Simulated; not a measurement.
# N3Cl3Ga, PBE: a self-consistent calculation at fixed positions

Program: an electronic-structure code (development build), plane waves with its own PAW datasets. The cell is a known structure type with other elements put in, then strained and with its atoms displaced. It was generated, and needn't be a real material.

## Input

Lengths are in Å, energies in eV and positions fractional. Keys for the starting density, mixing and convergence are left out.

```yaml
crystal:
  lattice:
    - [5.119524, -0.01132, -0.00737]
    - [-0.01132, 5.127304, 0.010279]
    - [-0.00737, 0.010279, 5.097337]
  atoms:
    - { symbol: "N", position: [0.515208, 0.498806, 0.00727] }
    - { symbol: "N", position: [0.995054, 0.521715, 0.464736] }
    - { symbol: "N", position: [0.485967, 0.987555, 0.49785] }
    - { symbol: Cl, position: [0.508674, 0.991502, 0.005043] }
    - { symbol: Cl, position: [0.025106, 0.496279, 0.987758] }
    - { symbol: Cl, position: [0.022224, 0.98073, 0.496018] }
    - { symbol: Ga, position: [0.480638, 0.511151, 0.459898] }
kpoints:
  mp_grid: { grid: [4, 4, 4], shift: [0.0, 0.0, 0.0] }
magnetization:
  spin_polarized: false
scf:
  occupations: { method: fermi_dirac }
  lower_state_search: "off"
hamiltonian:
  pseudopotentials: { kind: paw }
  xc: pbe
basis:
  ecutwfc: 420
```

## Result

- Free energy: -8161.4298 eV per cell, -1165.9185 eV per atom (its zero depends on the PAW datasets)
- Energy extrapolated to zero smearing: -8161.4028 eV per cell
- Valence electrons: 49
- k-points at the start of the run: 36
- Spin: not polarised

Electrons near each atom are the smooth valence density's integral over a sphere (radii in Å: N 1.02, Cl 1.28, Ga 1.40). The spheres may overlap, only waves up to 11 Å⁻¹ are summed, and the values aren't ionic charges.

| Atom | Electrons |
|---|---|
| N 1 | 4.20 |
| N 2 | 4.19 |
| N 3 | 4.19 |
| Cl 4 | 5.90 |
| Cl 5 | 5.90 |
| Cl 6 | 5.91 |
| Ga 7 | 11.38 |

Long-wave Fourier components of the smooth valence density, as its integral over the cell times exp(-iG·r), in electrons:

| h k l | d, Å | Re | Im |
|---|---|---|---|
| 0 1 0 | 5.127 | -9.75 | 2.47 |
| 1 0 0 | 5.120 | -9.76 | -2.47 |
| 0 0 1 | 5.097 | -9.29 | -3.81 |
| 1 -1 0 | 3.631 | 1.71 | 0.98 |
| 0 1 1 | 3.622 | 1.83 | 0.94 |
| 1 0 -1 | 3.617 | 1.85 | -0.34 |
| 1 1 0 | 3.615 | 2.01 | 0.44 |
| 0 1 -1 | 3.608 | 1.24 | -4.63 |
| 1 0 1 | 3.607 | 1.43 | 4.04 |
| 1 -1 -1 | 2.964 | -9.08 | 2.20 |
| 1 -1 1 | 2.950 | -8.55 | -1.48 |
| 1 1 1 | 2.950 | -8.98 | -1.88 |
| 1 1 -1 | 2.947 | -9.24 | 1.86 |
| 0 2 0 | 2.564 | 23.9 | -0.41 |

This state isn't known to be the ground state.
